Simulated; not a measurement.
# Co2S2Ge2, PBE0: a self-consistent calculation at fixed positions

Program: an electronic-structure code (development build), plane waves with its own PAW datasets. The cell is a known structure type with other elements put in, at an estimated volume. It was generated, and needn't be a real material.

## Input

Lengths are in Å, energies in eV and positions fractional. Keys for the starting density, mixing and convergence are left out.

```yaml
crystal:
  lattice:
    - [3.44302978, 0.0, 0.0]
    - [0.0, 3.44302978, 0.0]
    - [0.0, 0.0, 7.61435565]
  atoms:
    - { symbol: Co, position: [0.0, 0.5, 0.276], spin: 3.0 }
    - { symbol: Co, position: [0.5, 0.0, 0.724], spin: 3.0 }
    - { symbol: S, position: [0.0, 0.5, 0.622] }
    - { symbol: S, position: [0.5, 0.0, 0.378] }
    - { symbol: Ge, position: [0.0, 0.0, 0.0] }
    - { symbol: Ge, position: [0.5, 0.5, 0.0] }
kpoints:
  mp_grid: { grid: [5, 5, 3], shift: [0, 0, 0] }
magnetization:
  spin_polarized: true
scf:
  occupations: { method: gaussian, width: 0.0261 }
hamiltonian:
  pseudopotentials: { kind: paw }
  xc: pbe0
basis:
  ecutwfc: 420
```

## Result

- Free energy: -20644.4312 eV per cell, -3440.7385 eV per atom (its zero depends on the PAW datasets)
- Energy extrapolated to zero smearing: -20644.4309 eV per cell
- Valence electrons: 74
- k-points at the start of the run: 12
- Spin: collinear
- Total spin moment of the cell: about 5.0 μB

Electrons near each atom are the smooth valence density's integral over a sphere (radii in Å: Co 1.39, S 1.32, Ge 1.40). The spheres may overlap, only waves up to 11 Å⁻¹ are summed, and the values aren't ionic charges. The spin moments are the program's own, from other spheres that don't overlap.

| Atom | Electrons | Spin moment, μB |
|---|---|---|
| Co 1 | 16.23 | 2.45 |
| Co 2 | 16.23 | 2.45 |
| S 3 | 5.33 | 0.05 |
| S 4 | 5.33 | 0.05 |
| Ge 5 | 13.28 | 0.04 |
| Ge 6 | 13.35 | -0.05 |

Long-wave Fourier components of the smooth valence density, as its integral over the cell times exp(-iG·r), in electrons:

| h k l | d, Å | Re | Im |
|---|---|---|---|
| 0 0 1 | 7.614 | 13.2 | 0.00 |
| 0 0 2 | 3.807 | -4.18 | 0.00 |
| 0 1 0 | 3.443 | -0.05 | 0.00 |
| 1 0 0 | 3.443 | -0.05 | 0.00 |
| 0 1 1 | 3.137 | -0.03 | 21.2 |
| 0 1 -1 | 3.137 | -0.03 | -21.2 |
| 1 0 1 | 3.137 | -0.03 | -21.2 |
| 1 0 -1 | 3.137 | -0.03 | 21.2 |
| 0 1 2 | 2.554 | 0.01 | -3.50 |
| 0 1 -2 | 2.554 | 0.01 | 3.50 |
| 1 0 2 | 2.554 | 0.01 | 3.50 |
| 1 0 -2 | 2.554 | 0.01 | -3.50 |
| 0 0 3 | 2.538 | 30.7 | 0.00 |
| 1 1 0 | 2.435 | -8.50 | 0.00 |

This state isn't known to be the ground state. A hybrid can settle in a wrong state on a partly filled d or f shell, so these values are doubtful.
